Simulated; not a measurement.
# Be4Zr4Pt4, PBE: a self-consistent calculation at fixed positions

Program: an electronic-structure code (development build), plane waves with its own PAW datasets. The cell is a known structure type with other elements put in, at an estimated volume. It was generated, and needn't be a real material.

## Input

Lengths are in Å, energies in eV and positions fractional. Keys for the starting density, mixing and convergence are left out.

```yaml
crystal:
  lattice:
    - [6.07678, 0.0, 0.0]
    - [0.0, 3.824965, 0.0]
    - [0.0, 0.0, 7.018529]
  atoms:
    - { symbol: Be, position: [0.2584, 0.25, 0.109] }
    - { symbol: Be, position: [0.2416, 0.75, 0.609] }
    - { symbol: Be, position: [0.7584, 0.25, 0.391] }
    - { symbol: Be, position: [0.7416, 0.75, 0.891] }
    - { symbol: Zr, position: [0.5201, 0.25, 0.6983] }
    - { symbol: Zr, position: [0.9799, 0.75, 0.1983] }
    - { symbol: Zr, position: [0.0201, 0.25, 0.8017] }
    - { symbol: Zr, position: [0.4799, 0.75, 0.3017] }
    - { symbol: Pt, position: [0.6549, 0.25, 0.068] }
    - { symbol: Pt, position: [0.8451, 0.75, 0.568] }
    - { symbol: Pt, position: [0.1549, 0.25, 0.432] }
    - { symbol: Pt, position: [0.3451, 0.75, 0.932] }
kpoints:
  mp_grid: { grid: [3, 5, 3], shift: [0.5, 0.5, 0.5] }
magnetization:
  spin_polarized: false
scf:
  occupations: { method: fermi_dirac, width: 0.0132 }
  lower_state_search: "off"
hamiltonian:
  pseudopotentials: { kind: paw }
  xc: pbe
basis:
  ecutwfc: 420
```

## Result

- Free energy: -67206.5824 eV per cell, -5600.5485 eV per atom (its zero depends on the PAW datasets)
- Energy extrapolated to zero smearing: -67206.5781 eV per cell
- Valence electrons: 128
- k-points at the start of the run: 12
- Spin: not polarised

Electrons near each atom are the smooth valence density's integral over a sphere (radii in Å: Be 1.31, Zr 1.40, Pt 1.40). The spheres may overlap, only waves up to 11 Å⁻¹ are summed, and the values aren't ionic charges.

| Atom | Electrons |
|---|---|
| Be 1 | 2.58 |
| Be 2 | 2.58 |
| Be 3 | 2.58 |
| Be 4 | 2.58 |
| Zr 5 | 10.30 |
| Zr 6 | 10.30 |
| Zr 7 | 10.30 |
| Zr 8 | 10.30 |
| Pt 9 | 17.39 |
| Pt 10 | 17.39 |
| Pt 11 | 17.39 |
| Pt 12 | 17.39 |

Long-wave Fourier components of the smooth valence density, as its integral over the cell times exp(-iG·r), in electrons:

| h k l | d, Å | Re | Im |
|---|---|---|---|
| 1 0 1 | 4.594 | -18.6 | 0.00 |
| 1 0 -1 | 4.594 | -18.6 | 0.00 |
| 0 0 2 | 3.509 | 10.6 | 0.00 |
| 0 1 1 | 3.359 | 3.54 | 0.00 |
| 0 1 -1 | 3.359 | -3.54 | 0.00 |
| 1 0 2 | 3.039 | 26.6 | 0.00 |
| 1 0 -2 | 3.039 | -26.6 | 0.00 |
| 2 0 0 | 3.038 | 4.51 | 0.00 |
| 1 1 1 | 2.939 | 29.3 | 0.00 |
| 1 1 -1 | 2.939 | 29.3 | 0.00 |
| 1 -1 1 | 2.939 | -29.3 | 0.00 |
| 1 -1 -1 | 2.939 | -29.3 | 0.00 |
| 2 0 1 | 2.788 | -10.3 | 0.00 |
| 2 0 -1 | 2.788 | 10.3 | 0.00 |

This state isn't known to be the ground state.
